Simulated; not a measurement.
# AuAgCd2Br2S4, PBE: a self-consistent calculation at fixed positions

Program: an electronic-structure code (development build), plane waves with its own PAW datasets. The cell is a crystal's, with a point defect. It was generated, and needn't be a real material.

## Input

Lengths are in Å, energies in eV and positions fractional. Keys for the starting density, mixing and convergence are left out.

```yaml
crystal:
  lattice:
    - [0.069353, 3.873018, 0.060584]
    - [5.888552, -1.824347, 0.117125]
    - [-0.054329, -0.141606, -9.012685]
  atoms:
    - { symbol: Au, position: [0.21967, 0.537494, 0.295388] }
    - { symbol: Ag, position: [0.744839, 0.406854, 0.671447] }
    - { symbol: Cd, position: [0.023664, 0.999512, 0.493966] }
    - { symbol: Cd, position: [0.960269, 0.049155, 0.981387] }
    - { symbol: Br, position: [0.630658, 0.280649, 0.064302] }
    - { symbol: Br, position: [0.294477, 0.74092, 0.923518] }
    - { symbol: S, position: [0.884745, 0.833327, 0.261165] }
    - { symbol: S, position: [0.122762, 0.151502, 0.758779] }
    - { symbol: S, position: [0.350199, 0.743753, 0.494228] }
    - { symbol: S, position: [0.622868, 0.310612, 0.445665] }
kpoints:
  mp_grid: { grid: [5, 3, 2], shift: [0.0, 0.5, 0.0] }
magnetization:
  spin_polarized: false
scf:
  occupations: { method: fermi_dirac }
  lower_state_search: "off"
hamiltonian:
  pseudopotentials: { kind: paw }
  xc: pbe
basis:
  ecutwfc: 420
```

## Result

- Free energy: -46419.4865 eV per cell, -4641.9486 eV per atom (its zero depends on the PAW datasets)
- Energy extrapolated to zero smearing: -46419.3676 eV per cell
- Valence electrons: 116
- k-points at the start of the run: 16
- Spin: not polarised

Electrons near each atom are the smooth valence density's integral over a sphere (radii in Å: Au 1.40, Ag 1.40, Cd 1.40, Br 1.40, S 1.32). The spheres may overlap, only waves up to 11 Å⁻¹ are summed, and the values aren't ionic charges.

| Atom | Electrons |
|---|---|
| Au 1 | 17.89 |
| Ag 2 | 18.20 |
| Cd 3 | 19.10 |
| Cd 4 | 19.17 |
| Br 5 | 6.27 |
| Br 6 | 6.10 |
| S 7 | 5.30 |
| S 8 | 5.51 |
| S 9 | 5.61 |
| S 10 | 5.48 |

Long-wave Fourier components of the smooth valence density, as its integral over the cell times exp(-iG·r), in electrons:

| h k l | d, Å | Re | Im |
|---|---|---|---|
| 0 0 1 | 9.005 | -12.9 | -1.31 |
| 0 1 0 | 5.919 | 6.40 | -10.1 |
| 0 1 -1 | 5.016 | -3.62 | -8.21 |
| 0 1 1 | 4.880 | 24.1 | 2.15 |
| 0 0 2 | 4.503 | 16.1 | 4.63 |
| 1 0 0 | 3.718 | 28.6 | 1.02 |
| 1 -1 0 | 3.639 | 11.3 | 2.48 |
| 0 1 -2 | 3.637 | 52.1 | -9.52 |
| 0 1 2 | 3.533 | 29.2 | 4.97 |
| 1 0 -1 | 3.485 | 17.1 | 2.72 |
| 1 -1 -1 | 3.397 | -14.8 | 11.7 |
| 1 0 1 | 3.391 | -17.0 | 1.97 |
| 1 -1 1 | 3.352 | 17.6 | 10.9 |
| 0 0 3 | 3.002 | 18.2 | 7.17 |

This state isn't known to be the ground state.
